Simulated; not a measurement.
# CeSb2Ni2, a composed functional: a self-consistent calculation at fixed positions

Program: an electronic-structure code (development build), plane waves with its own PAW datasets. The cell is a known structure type with other elements put in, at an estimated volume. It was generated, and needn't be a real material.

## Input

Lengths are in Å, energies in eV and positions fractional. Keys for the starting density, mixing and convergence are left out.

```yaml
crystal:
  lattice:
    - [0.0, 4.489111, 0.0]
    - [4.489111, 0.0, 0.0]
    - [2.244555, 2.244555, -5.130701]
  atoms:
    - { symbol: Ce, position: [0.0, 0.0, 0.0] }
    - { symbol: Sb, position: [0.371, 0.371, 0.258] }
    - { symbol: Sb, position: [0.629, 0.629, 0.742] }
    - { symbol: Ni, position: [0.75, 0.25, 0.5] }
    - { symbol: Ni, position: [0.25, 0.75, 0.5] }
kpoints:
  mp_grid: { grid: [5, 5, 4], shift: [0.5, 0.5, 0.5] }
magnetization:
  spin_polarized: false
scf:
  occupations: { method: fermi_dirac }
  lower_state_search: standard
hamiltonian:
  pseudopotentials: { kind: paw }
  xc: { exchange: r2scan, correlation: pbesol }
basis:
  ecutwfc: 500
```

## Result

- Free energy: -31318.8689 eV per cell, -6263.7738 eV per atom (its zero depends on the PAW datasets)
- Energy extrapolated to zero smearing: -31318.7555 eV per cell
- Valence electrons: 78
- k-points at the start of the run: 30
- Spin: not polarised

Electrons near each atom are the smooth valence density's integral over a sphere (radii in Å: Ce 1.40, Sb 1.40, Ni 1.38). The spheres may overlap, only waves up to 11 Å⁻¹ are summed, and the values aren't ionic charges.

| Atom | Electrons |
|---|---|
| Ce 1 | 9.18 |
| Sb 2 | 13.41 |
| Sb 3 | 13.41 |
| Ni 4 | 17.71 |
| Ni 5 | 17.71 |

Long-wave Fourier components of the smooth valence density, as the integral over the cell of the density times exp(-iG·r), in electrons:

| h k l | d, Å | Re | Im |
|---|---|---|---|
| 0 0 1 | 5.131 | -25.5 | 0.00 |
| 0 1 1 | 4.113 | -8.34 | 0.00 |
| 1 0 1 | 4.113 | -8.34 | 0.00 |
| 0 1 0 | 4.113 | -8.34 | 0.00 |
| 1 0 0 | 4.113 | -8.34 | 0.00 |
| 1 1 1 | 3.174 | -4.65 | 0.00 |
| 1 -1 0 | 3.174 | -4.65 | 0.00 |
| 0 1 2 | 2.721 | 16.1 | 0.00 |
| 0 1 -1 | 2.721 | 16.1 | 0.00 |
| 1 0 2 | 2.721 | 16.1 | 0.00 |
| 1 0 -1 | 2.721 | 16.1 | 0.00 |
| 1 1 2 | 2.699 | 28.8 | 0.00 |
| 1 1 0 | 2.699 | 28.8 | 0.00 |
| 1 -1 1 | 2.699 | 28.8 | 0.00 |

This state isn't known to be the ground state. Spin polarisation was switched off, and a magnetic state may lie much lower.
